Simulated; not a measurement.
# Sb, revPBE0: a self-consistent calculation at fixed positions

Program: an electronic-structure code (development build), plane waves with its own PAW datasets. The system is an isolated atom, molecule or cluster in a periodic box.

## Input

Lengths are in Å, energies in eV and positions fractional. Keys for the starting density, mixing and convergence are left out.

```yaml
crystal:
  lattice:
    - [10.179514, 0.0, 0.0]
    - [0.0, 10.179514, 0.0]
    - [0.0, 0.0, 10.179514]
  atoms:
    - { symbol: Sb, position: [0.5, 0.5, 0.5], spin: 3.0 }
kpoints:
  mp_grid: { grid: [1, 1, 1], shift: [0, 0, 0] }
magnetization:
  spin_polarized: true
scf:
  occupations: { method: fermi_dirac }
hamiltonian:
  pseudopotentials: { kind: paw }
  xc: revpbe0
basis:
  ecutwfc: 420
```

## Result

- Free energy: -6490.3696 eV per cell, -6490.3696 eV per atom (its zero depends on the PAW datasets)
- Valence electrons: 15
- k-points at the start of the run: 1
- Spin: collinear
- Total spin moment of the cell: about 3.0 μB

Electrons near each atom are the smooth valence density's integral over a sphere (radii in Å: Sb 1.40). The spheres may overlap, only waves up to 11 Å⁻¹ are summed, and the values aren't ionic charges. The spin moments are the program's own, from other spheres that don't overlap.

| Atom | Electrons | Spin moment, μB |
|---|---|---|
| Sb 1 | 12.82 | 3.00 |

Long-wave Fourier components of the smooth valence density, as its integral over the cell times exp(-iG·r), in electrons:

| h k l | d, Å | Re | Im |
|---|---|---|---|
| 0 0 1 | 10.180 | -14.1 | 0.00 |
| 0 1 0 | 10.180 | -14.1 | 0.00 |
| 1 0 0 | 10.180 | -14.1 | 0.00 |
| 0 1 1 | 7.198 | 13.4 | 0.00 |
| 0 1 -1 | 7.198 | 13.4 | 0.00 |
| 1 0 1 | 7.198 | 13.4 | 0.00 |
| 1 0 -1 | 7.198 | 13.4 | 0.00 |
| 1 1 0 | 7.198 | 13.4 | 0.00 |
| 1 -1 0 | 7.198 | 13.4 | 0.00 |
| 1 1 1 | 5.877 | -12.7 | 0.00 |
| 1 1 -1 | 5.877 | -12.7 | 0.00 |
| 1 -1 1 | 5.877 | -12.7 | 0.00 |
| 1 -1 -1 | 5.877 | -12.7 | 0.00 |
| 0 0 2 | 5.090 | 12.1 | 0.00 |

This state isn't known to be the ground state.
